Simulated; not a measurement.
# Sb2Te2U2, a composed functional: a self-consistent calculation at fixed positions

Program: an electronic-structure code (development build), plane waves with its own PAW datasets. The cell matches entry 1537528 of the Crystallography Open Database, at 1.014 times its volume per atom.

## Input

Lengths are in Å, energies in eV and positions fractional. Keys for the starting density, mixing and convergence are left out.

```yaml
crystal:
  lattice:
    - [4.337867, 0.0, 0.0]
    - [0.0, 4.337867, 0.0]
    - [0.0, 0.0, 9.097618]
  atoms:
    - { symbol: Sb, position: [0.0, 0.0, 0.0] }
    - { symbol: Sb, position: [0.5, 0.5, 0.0] }
    - { symbol: Te, position: [0.0, 0.5, 0.6289] }
    - { symbol: Te, position: [0.5, 0.0, 0.3711] }
    - { symbol: U, position: [0.0, 0.5, 0.2685] }
    - { symbol: U, position: [0.5, 0.0, 0.7315] }
kpoints:
  mp_grid: { grid: [4, 4, 2], shift: [0.0, 0.0, 0.0] }
magnetization:
  spin_polarized: false
scf:
  occupations: { method: gaussian, width: 0.0333 }
  lower_state_search: standard
hamiltonian:
  pseudopotentials: { kind: paw }
  xc: { exchange: r2scan, correlation: pbe }
basis:
  ecutwfc: 500
```

## Result

- Free energy: -55182.7922 eV per cell, -9197.1320 eV per atom (its zero depends on the PAW datasets)
- Energy extrapolated to zero smearing: -55182.7880 eV per cell
- Valence electrons: 90
- k-points at the start of the run: 20 (the crystal's symmetry wasn't imposed)
- Spin: not polarised

Electrons near each atom are the smooth valence density's integral over a sphere (radii in Å: Sb 1.40, Te 1.40, U 1.40). The spheres may overlap, only waves up to 11 Å⁻¹ are summed, and the values aren't ionic charges.

| Atom | Electrons |
|---|---|
| Sb 1 | 13.18 |
| Sb 2 | 13.18 |
| Te 3 | 14.24 |
| Te 4 | 14.24 |
| U 5 | 10.80 |
| U 6 | 10.80 |

Long-wave Fourier components of the smooth valence density, as the integral over the cell of the density times exp(-iG·r), in electrons:

| h k l | d, Å | Re | Im |
|---|---|---|---|
| 0 0 1 | 9.098 | 4.51 | 0.00 |
| 0 0 2 | 4.549 | 4.52 | 0.00 |
| 0 1 1 | 3.916 | 0.00 | -1.15 |
| 0 1 -1 | 3.916 | 0.00 | 1.15 |
| 1 0 1 | 3.916 | -0.01 | 1.22 |
| 1 0 -1 | 3.916 | 0.01 | -1.22 |
| 0 1 2 | 3.139 | 0.00 | 17.0 |
| 0 1 -2 | 3.139 | 0.00 | -17.0 |
| 1 0 2 | 3.139 | 0.01 | -17.0 |
| 1 0 -2 | 3.139 | -0.01 | 17.0 |
| 1 1 0 | 3.067 | -12.3 | 0.00 |
| 1 -1 0 | 3.067 | -12.3 | 0.00 |
| 0 0 3 | 3.033 | 35.8 | 0.00 |
| 1 1 1 | 2.907 | 31.1 | 0.00 |

This state isn't known to be the ground state.
